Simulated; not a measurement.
# Yb4Pb2Pt4, r2SCAN: a self-consistent calculation at fixed positions

Program: an electronic-structure code (development build), plane waves with its own PAW datasets. The cell is a known structure type with other elements put in, at an estimated volume. It was generated, and needn't be a real material.

## Input

Lengths are in Å, energies in eV and positions fractional. Keys for the starting density, mixing and convergence are left out.

```yaml
crystal:
  lattice:
    - [7.770726, 0.0, 0.0]
    - [0.0, 7.770726, 0.0]
    - [0.0, 0.0, 3.650515]
  atoms:
    - { symbol: Yb, position: [0.1727, 0.6727, 0.5] }
    - { symbol: Yb, position: [0.3273, 0.1727, 0.5] }
    - { symbol: Yb, position: [0.8273, 0.3273, 0.5] }
    - { symbol: Yb, position: [0.6727, 0.8273, 0.5] }
    - { symbol: Pb, position: [0.0, 0.0, 0.0] }
    - { symbol: Pb, position: [0.5, 0.5, 0.0] }
    - { symbol: Pt, position: [0.3749, 0.8749, 0.0] }
    - { symbol: Pt, position: [0.1251, 0.3749, 0.0] }
    - { symbol: Pt, position: [0.6251, 0.1251, 0.0] }
    - { symbol: Pt, position: [0.8749, 0.6251, 0.0] }
kpoints:
  mp_grid: { grid: [3, 3, 5], shift: [0.5, 0.5, 0.5] }
magnetization:
  spin_polarized: false
scf:
  occupations: { method: fermi_dirac }
  lower_state_search: standard
hamiltonian:
  pseudopotentials: { kind: paw }
  xc: r2scan
basis:
  ecutwfc: 500
```

## Result

- Free energy: -129222.2494 eV per cell, -12922.2249 eV per atom (its zero depends on the PAW datasets)
- Energy extrapolated to zero smearing: -129221.9597 eV per cell
- Valence electrons: 196
- k-points at the start of the run: 9
- Spin: not polarised

Electrons near each atom are the smooth valence density's integral over a sphere (radii in Å: Yb 1.40, Pb 1.40, Pt 1.40). The spheres may overlap, only waves up to 11 Å⁻¹ are summed, and the values aren't ionic charges.

| Atom | Electrons |
|---|---|
| Yb 1 | 22.10 |
| Yb 2 | 22.10 |
| Yb 3 | 22.10 |
| Yb 4 | 22.10 |
| Pb 5 | 12.08 |
| Pb 6 | 12.08 |
| Pt 7 | 17.11 |
| Pt 8 | 17.11 |
| Pt 9 | 17.11 |
| Pt 10 | 17.11 |

Long-wave Fourier components of the smooth valence density, as its integral over the cell times exp(-iG·r), in electrons:

| h k l | d, Å | Re | Im |
|---|---|---|---|
| 1 1 0 | 5.495 | -26.4 | 0.00 |
| 1 -1 0 | 5.495 | -26.4 | 0.00 |
| 0 2 0 | 3.885 | -23.5 | 0.00 |
| 2 0 0 | 3.885 | -23.5 | 0.00 |
| 0 0 1 | 3.651 | -3.70 | 0.00 |
| 1 2 0 | 3.475 | -16.9 | 0.00 |
| 1 -2 0 | 3.475 | 16.9 | 0.00 |
| 2 1 0 | 3.475 | 16.9 | 0.00 |
| 2 -1 0 | 3.475 | -16.9 | 0.00 |
| 1 1 1 | 3.041 | 7.57 | 0.00 |
| 1 1 -1 | 3.041 | 7.57 | 0.00 |
| 1 -1 1 | 3.041 | 7.57 | 0.00 |
| 1 -1 -1 | 3.041 | 7.57 | 0.00 |
| 2 2 0 | 2.747 | 33.5 | 0.00 |

This state isn't known to be the ground state.
